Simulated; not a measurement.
# Ta2O7SrLi2, PBE: a self-consistent calculation at fixed positions

Program: an electronic-structure code (development build), plane waves with its own PAW datasets. The cell is a slab in vacuum. It was generated, and needn't be a real material.

## Input

Lengths are in Å, energies in eV and positions fractional. Keys for the starting density, mixing and convergence are left out.

```yaml
crystal:
  lattice:
    - [4.009317, 0.0, 0.0]
    - [1.985461, -9.322599, 0.0]
    - [0.0, 0.0, 17.71322566]
  atoms:
    - { symbol: Ta, position: [0.341833, 0.306429, 0.57321317] }
    - { symbol: Ta, position: [0.62456, 0.775035, 0.40641249] }
    - { symbol: O, position: [0.227307, 0.497787, 0.55219424] }
    - { symbol: O, position: [0.704451, 0.580297, 0.42588723] }
    - { symbol: O, position: [0.563348, 0.852051, 0.50842143] }
    - { symbol: O, position: [0.098113, 0.791698, 0.40123641] }
    - { symbol: O, position: [0.381084, 0.225993, 0.46139089] }
    - { symbol: O, position: [0.862986, 0.268966, 0.58113224] }
    - { symbol: Sr, position: [0.987561, 0.046269, 0.48847145] }
    - { symbol: O, position: [0.458489, 0.084408, 0.59876359] }
    - { symbol: Li, position: [0.688346, 0.567972, 0.54422897] }
    - { symbol: Li, position: [0.267294, 0.511427, 0.43872068] }
kpoints:
  mp_grid: { grid: [5, 2, 1], shift: [0.0, 0.0, 0.0] }
magnetization:
  spin_polarized: false
scf:
  occupations: { method: fermi_dirac }
hamiltonian:
  pseudopotentials: { kind: paw }
  xc: pbe
basis:
  ecutwfc: 420
```

## Result

- Free energy: -27797.8077 eV per cell, -2316.4840 eV per atom (its zero depends on the PAW datasets)
- Energy extrapolated to zero smearing: -27797.7243 eV per cell
- Valence electrons: 84
- k-points at the start of the run: 6
- Spin: not polarised

Electrons near each atom are the smooth valence density's integral over a sphere (radii in Å: Ta 1.40, O 0.95, Sr 1.40, Li 1.40). The spheres may overlap, only waves up to 11 Å⁻¹ are summed, and the values aren't ionic charges.

| Atom | Electrons |
|---|---|
| Ta 1 | 11.62 |
| Ta 2 | 11.77 |
| O 3 | 5.78 |
| O 4 | 5.71 |
| O 5 | 5.56 |
| O 6 | 5.73 |
| O 7 | 5.54 |
| O 8 | 5.70 |
| Sr 9 | 8.01 |
| O 10 | 5.49 |
| Li 11 | 2.78 |
| Li 12 | 2.90 |

Long-wave Fourier components of the smooth valence density, as its integral over the cell times exp(-iG·r), in electrons:

| h k l | d, Å | Re | Im |
|---|---|---|---|
| 0 0 1 | 17.713 | -74.7 | -1.18 |
| 0 1 0 | 9.323 | 0.59 | -2.32 |
| 0 0 2 | 8.857 | 50.8 | 1.29 |
| 0 1 1 | 8.250 | 17.6 | 2.33 |
| 0 1 -1 | 8.250 | -18.5 | 3.62 |
| 0 1 2 | 6.421 | -28.3 | -2.76 |
| 0 1 -2 | 6.421 | 29.3 | -5.90 |
| 0 0 3 | 5.904 | -21.3 | -0.14 |
| 0 1 3 | 4.988 | 27.3 | 2.18 |
| 0 1 -3 | 4.988 | -30.1 | 7.97 |
| 0 2 0 | 4.661 | -12.2 | 1.35 |
| 0 2 1 | 4.508 | 9.54 | 3.28 |
| 0 2 -1 | 4.508 | 9.40 | -5.48 |
| 0 0 4 | 4.428 | -3.91 | -1.58 |

This state isn't known to be the ground state.
